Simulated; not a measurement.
# PtLa, a composed functional: a self-consistent calculation at fixed positions

Program: an electronic-structure code (development build), plane waves with its own PAW datasets. The cell is a known structure type with other elements put in, at an estimated volume. It was generated, and needn't be a real material.

## Input

Lengths are in Å, energies in eV and positions fractional. Keys for the starting density, mixing and convergence are left out.

```yaml
crystal:
  lattice:
    - [3.603113, 0.0, 0.0]
    - [0.0, 3.603113, 0.0]
    - [0.0, 0.0, 3.603113]
  atoms:
    - { symbol: Pt, position: [0.0, 0.0, 0.0] }
    - { symbol: La, position: [0.5, 0.5, 0.5] }
kpoints:
  mp_grid: { grid: [5, 5, 5], shift: [0.0, 0.0, 0.0] }
magnetization:
  spin_polarized: false
scf:
  occupations: { method: fermi_dirac }
  lower_state_search: "off"
hamiltonian:
  pseudopotentials: { kind: paw }
  xc:
    exchange: { pbe: { weight: 1.0, kappa: 0.972, mu: 0.1727 } }
    correlation: pbe
basis:
  ecutwfc: 420
```

## Result

- Free energy: -18658.3352 eV per cell, -9329.1676 eV per atom (its zero depends on the PAW datasets)
- Energy extrapolated to zero smearing: -18658.3038 eV per cell
- Valence electrons: 29
- k-points at the start of the run: 10
- Spin: not polarised

Electrons near each atom are the smooth valence density's integral over a sphere (radii in Å: Pt 1.40, La 1.40). The spheres may overlap, only waves up to 11 Å⁻¹ are summed, and the values aren't ionic charges.

| Atom | Electrons |
|---|---|
| Pt 1 | 16.98 |
| La 2 | 8.30 |

Long-wave Fourier components of the smooth valence density, as the integral over the cell of the density times exp(-iG·r), in electrons:

| h k l | d, Å | Re | Im |
|---|---|---|---|
| 0 0 1 | 3.603 | 7.38 | 0.00 |
| 0 1 0 | 3.603 | 7.38 | 0.00 |
| 1 0 0 | 3.603 | 7.38 | 0.00 |
| 0 1 1 | 2.548 | 12.0 | 0.00 |
| 0 1 -1 | 2.548 | 12.0 | 0.00 |
| 1 0 1 | 2.548 | 12.0 | 0.00 |
| 1 0 -1 | 2.548 | 12.0 | 0.00 |
| 1 1 0 | 2.548 | 12.0 | 0.00 |
| 1 -1 0 | 2.548 | 12.0 | 0.00 |
| 1 1 1 | 2.080 | 5.06 | 0.00 |
| 1 1 -1 | 2.080 | 5.06 | 0.00 |
| 1 -1 1 | 2.080 | 5.06 | 0.00 |
| 1 -1 -1 | 2.080 | 5.06 | 0.00 |
| 0 0 2 | 1.802 | 6.02 | 0.00 |

This state isn't known to be the ground state.
